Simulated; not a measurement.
# O2N4H8C2, BLYP: a self-consistent calculation at fixed positions

Program: an electronic-structure code (development build), plane waves with its own PAW datasets. The cell matches entry 1566506 of the Crystallography Open Database, at 1.027 times its volume per atom.

## Input

Lengths are in Å, energies in eV and positions fractional. Keys for the starting density, mixing and convergence are left out.

```yaml
crystal:
  lattice:
    - [5.62840891, 0.0, 0.0]
    - [0.0, 5.62840891, 0.0]
    - [0.0, 0.0, 4.72834782]
  atoms:
    - { symbol: O, position: [0.0, 0.5, 0.59624] }
    - { symbol: O, position: [0.5, 0.0, 0.40376] }
    - { symbol: "N", position: [0.14478, 0.64478, 0.1785] }
    - { symbol: "N", position: [0.64478, 0.85522, 0.8215] }
    - { symbol: "N", position: [0.85522, 0.35522, 0.1785] }
    - { symbol: "N", position: [0.35522, 0.14478, 0.8215] }
    - { symbol: H, position: [0.2552, 0.7552, 0.2858] }
    - { symbol: H, position: [0.7552, 0.7448, 0.7142] }
    - { symbol: H, position: [0.7448, 0.2448, 0.2858] }
    - { symbol: H, position: [0.2448, 0.2552, 0.7142] }
    - { symbol: H, position: [0.1429, 0.6429, 0.9645] }
    - { symbol: H, position: [0.6429, 0.8571, 0.0355] }
    - { symbol: H, position: [0.8571, 0.3571, 0.9645] }
    - { symbol: H, position: [0.3571, 0.1429, 0.0355] }
    - { symbol: C, position: [0.0, 0.5, 0.32826] }
    - { symbol: C, position: [0.5, 0.0, 0.67174] }
kpoints:
  mp_grid: { grid: [3, 3, 4], shift: [0.0, 0.0, 0.0] }
magnetization:
  spin_polarized: false
scf:
  occupations: { method: tetrahedron }
  lower_state_search: "off"
hamiltonian:
  pseudopotentials: { kind: paw }
  xc: blyp
basis:
  ecutwfc: 420
```

## Result

- Free energy: -3313.7318 eV per cell, -207.1082 eV per atom (its zero depends on the PAW datasets)
- Valence electrons: 48
- k-points at the start of the run: 9
- Spin: not polarised

Electrons near each atom are the smooth valence density's integral over a sphere (radii in Å: O 0.95, N 1.02, H 0.66, C 1.06). The spheres may overlap, only waves up to 11 Å⁻¹ are summed, and the values aren't ionic charges.

| Atom | Electrons |
|---|---|
| O 1 | 5.96 |
| O 2 | 5.96 |
| N 3 | 5.63 |
| N 4 | 5.63 |
| N 5 | 5.63 |
| N 6 | 5.63 |
| H 7 | 0.95 |
| H 8 | 0.95 |
| H 9 | 0.95 |
| H 10 | 0.95 |
| H 11 | 0.95 |
| H 12 | 0.95 |
| H 13 | 0.95 |
| H 14 | 0.95 |
| C 15 | 5.52 |
| C 16 | 5.52 |

Long-wave Fourier components of the smooth valence density, as its integral over the cell times exp(-iG·r), in electrons:

| h k l | d, Å | Re | Im |
|---|---|---|---|
| 0 0 1 | 4.728 | -1.86 | 0.00 |
| 1 1 0 | 3.980 | -22.7 | 0.00 |
| 1 -1 0 | 3.980 | -22.7 | 0.00 |
| 0 1 1 | 3.620 | 0.00 | 6.92 |
| 0 1 -1 | 3.620 | 0.00 | -6.92 |
| 1 0 1 | 3.620 | 0.00 | -6.92 |
| 1 0 -1 | 3.620 | 0.00 | 6.92 |
| 1 1 1 | 3.045 | 6.38 | -9.77 |
| 1 1 -1 | 3.045 | 6.38 | 9.77 |
| 1 -1 1 | 3.045 | 6.38 | 9.77 |
| 1 -1 -1 | 3.045 | 6.38 | -9.77 |
| 0 2 0 | 2.814 | 6.73 | 0.00 |
| 2 0 0 | 2.814 | 6.73 | 0.00 |
| 1 2 0 | 2.517 | -10.5 | 0.00 |

This state isn't known to be the ground state.
